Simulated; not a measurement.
# H8F2N2, r2SCAN: a self-consistent calculation at fixed positions

Program: an electronic-structure code (development build), plane waves with its own PAW datasets. The cell is strained, with displaced atoms. It was generated, and needn't be a real material.

## Input

Lengths are in Å, energies in eV and positions fractional. Keys for the starting density, mixing and convergence are left out.

```yaml
crystal:
  lattice:
    - [2.175229, 3.742853, -0.017284]
    - [-2.192057, 3.752569, -0.013815]
    - [-0.005597, -0.028976, 7.062208]
  atoms:
    - { symbol: H, position: [0.451093, 0.101225, 0.42644] }
    - { symbol: H, position: [0.920971, 0.550162, 0.924443] }
    - { symbol: H, position: [0.461478, 0.466441, 0.435575] }
    - { symbol: H, position: [0.5599, 0.903991, 0.928318] }
    - { symbol: H, position: [0.086866, 0.457581, 0.425396] }
    - { symbol: H, position: [0.550779, 0.53869, 0.925056] }
    - { symbol: H, position: [0.332314, 0.33612, 0.212188] }
    - { symbol: H, position: [0.661903, 0.677604, 0.714973] }
    - { symbol: F, position: [0.325661, 0.336679, 0.997873] }
    - { symbol: F, position: [0.66271, 0.652504, 0.499558] }
    - { symbol: "N", position: [0.344577, 0.331388, 0.37713] }
    - { symbol: "N", position: [0.661853, 0.675425, 0.877109] }
kpoints:
  mp_grid: { grid: [5, 5, 3], shift: [0.5, 0.0, 0.0] }
magnetization:
  spin_polarized: false
scf:
  occupations: { method: fermi_dirac }
  lower_state_search: "off"
hamiltonian:
  pseudopotentials: { kind: paw }
  xc: r2scan
basis:
  ecutwfc: 500
```

## Result

- Free energy: -2521.2083 eV per cell, -210.1007 eV per atom (its zero depends on the PAW datasets)
- Energy extrapolated to zero smearing: -2521.2083 eV per cell
- Valence electrons: 32
- k-points at the start of the run: 38
- Spin: not polarised

Electrons near each atom are the smooth valence density's integral over a sphere (radii in Å: H 0.66, F 0.96, N 1.02). The spheres may overlap, only waves up to 11 Å⁻¹ are summed, and the values aren't ionic charges.

| Atom | Electrons |
|---|---|
| H 1 | 1.12 |
| H 2 | 0.94 |
| H 3 | 0.95 |
| H 4 | 1.13 |
| H 5 | 0.93 |
| H 6 | 1.00 |
| H 7 | 0.73 |
| H 8 | 0.76 |
| F 9 | 6.75 |
| F 10 | 6.75 |
| N 11 | 5.71 |
| N 12 | 5.75 |

Long-wave Fourier components of the smooth valence density, as its integral over the cell times exp(-iG·r), in electrons:

| h k l | d, Å | Re | Im |
|---|---|---|---|
| 0 0 1 | 7.062 | -0.01 | 0.11 |
| 0 1 0 | 3.781 | -12.6 | -0.10 |
| 1 0 0 | 3.766 | -12.4 | -0.09 |
| 1 1 0 | 3.748 | -11.6 | -0.17 |
| 0 0 2 | 3.531 | 13.4 | 10.4 |
| 0 1 -1 | 3.337 | 6.62 | -4.13 |
| 1 0 -1 | 3.331 | 6.41 | -4.72 |
| 0 1 1 | 3.329 | -5.69 | -3.98 |
| 1 1 -1 | 3.322 | -7.00 | 5.02 |
| 1 0 1 | 3.316 | -5.38 | -4.64 |
| 1 1 1 | 3.299 | 4.99 | 4.51 |
| 0 1 -2 | 2.584 | -5.83 | 3.45 |
| 1 0 -2 | 2.583 | -5.22 | 3.84 |
| 1 1 -2 | 2.581 | -4.66 | 3.49 |

This state isn't known to be the ground state.
